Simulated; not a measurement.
# Zr4C2Br2, r2SCAN: a self-consistent calculation at fixed positions

Program: an electronic-structure code (development build), plane waves with its own PAW datasets. The cell is a known structure type with other elements put in, at an estimated volume. It was generated, and needn't be a real material.

## Input

Lengths are in Å, energies in eV and positions fractional. Keys for the starting density, mixing and convergence are left out.

```yaml
crystal:
  lattice:
    - [1.780618, 3.084119, 0.0]
    - [-1.780618, 3.084119, 0.0]
    - [0.0, 0.0, 12.699227]
  atoms:
    - { symbol: Zr, position: [0.33333, 0.33334, 0.099] }
    - { symbol: Zr, position: [0.66666, 0.66667, 0.599] }
    - { symbol: Zr, position: [0.33333, 0.33334, 0.401] }
    - { symbol: Zr, position: [0.66667, 0.66667, 0.901] }
    - { symbol: C, position: [0.0, 0.0, 0.0] }
    - { symbol: C, position: [0.0, 0.0, 0.5] }
    - { symbol: Br, position: [0.66667, 0.66666, 0.25] }
    - { symbol: Br, position: [0.33334, 0.33333, 0.75] }
kpoints:
  mp_grid: { grid: [6, 6, 2], shift: [0.0, 0.0, 0.5] }
magnetization:
  spin_polarized: false
scf:
  occupations: { method: fermi_dirac }
  lower_state_search: "off"
hamiltonian:
  pseudopotentials: { kind: paw }
  xc: r2scan
basis:
  ecutwfc: 500
```

## Result

- Free energy: -22876.0196 eV per cell, -2859.5024 eV per atom (its zero depends on the PAW datasets)
- Energy extrapolated to zero smearing: -22875.9505 eV per cell
- Valence electrons: 70
- k-points at the start of the run: 7
- Spin: not polarised

Electrons near each atom are the smooth valence density's integral over a sphere (radii in Å: Zr 1.40, C 1.06, Br 1.40). The spheres may overlap, only waves up to 11 Å⁻¹ are summed, and the values aren't ionic charges.

| Atom | Electrons |
|---|---|
| Zr 1 | 10.10 |
| Zr 2 | 10.10 |
| Zr 3 | 10.10 |
| Zr 4 | 10.10 |
| C 5 | 3.72 |
| C 6 | 3.72 |
| Br 7 | 6.38 |
| Br 8 | 6.38 |

Long-wave Fourier components of the smooth valence density, as its integral over the cell times exp(-iG·r), in electrons:

| h k l | d, Å | Re | Im |
|---|---|---|---|
| 0 0 2 | 6.350 | 9.04 | 0.00 |
| 0 0 4 | 3.175 | -8.57 | 0.00 |
| 0 1 0 | 3.084 | -10.1 | 0.00 |
| 1 0 0 | 3.084 | -10.1 | 0.00 |
| 1 1 0 | 3.084 | -10.1 | 0.00 |
| 0 1 1 | 2.997 | -7.00 | 0.00 |
| 0 1 -1 | 2.997 | 7.00 | 0.00 |
| 1 0 1 | 2.997 | -7.00 | 0.00 |
| 1 0 -1 | 2.997 | 7.00 | 0.00 |
| 1 1 1 | 2.997 | 7.00 | 0.00 |
| 1 1 -1 | 2.997 | -7.00 | 0.00 |
| 0 1 2 | 2.774 | 3.32 | 0.00 |
| 0 1 -2 | 2.774 | 3.32 | 0.00 |
| 1 1 2 | 2.774 | 3.32 | 0.00 |

This state isn't known to be the ground state.
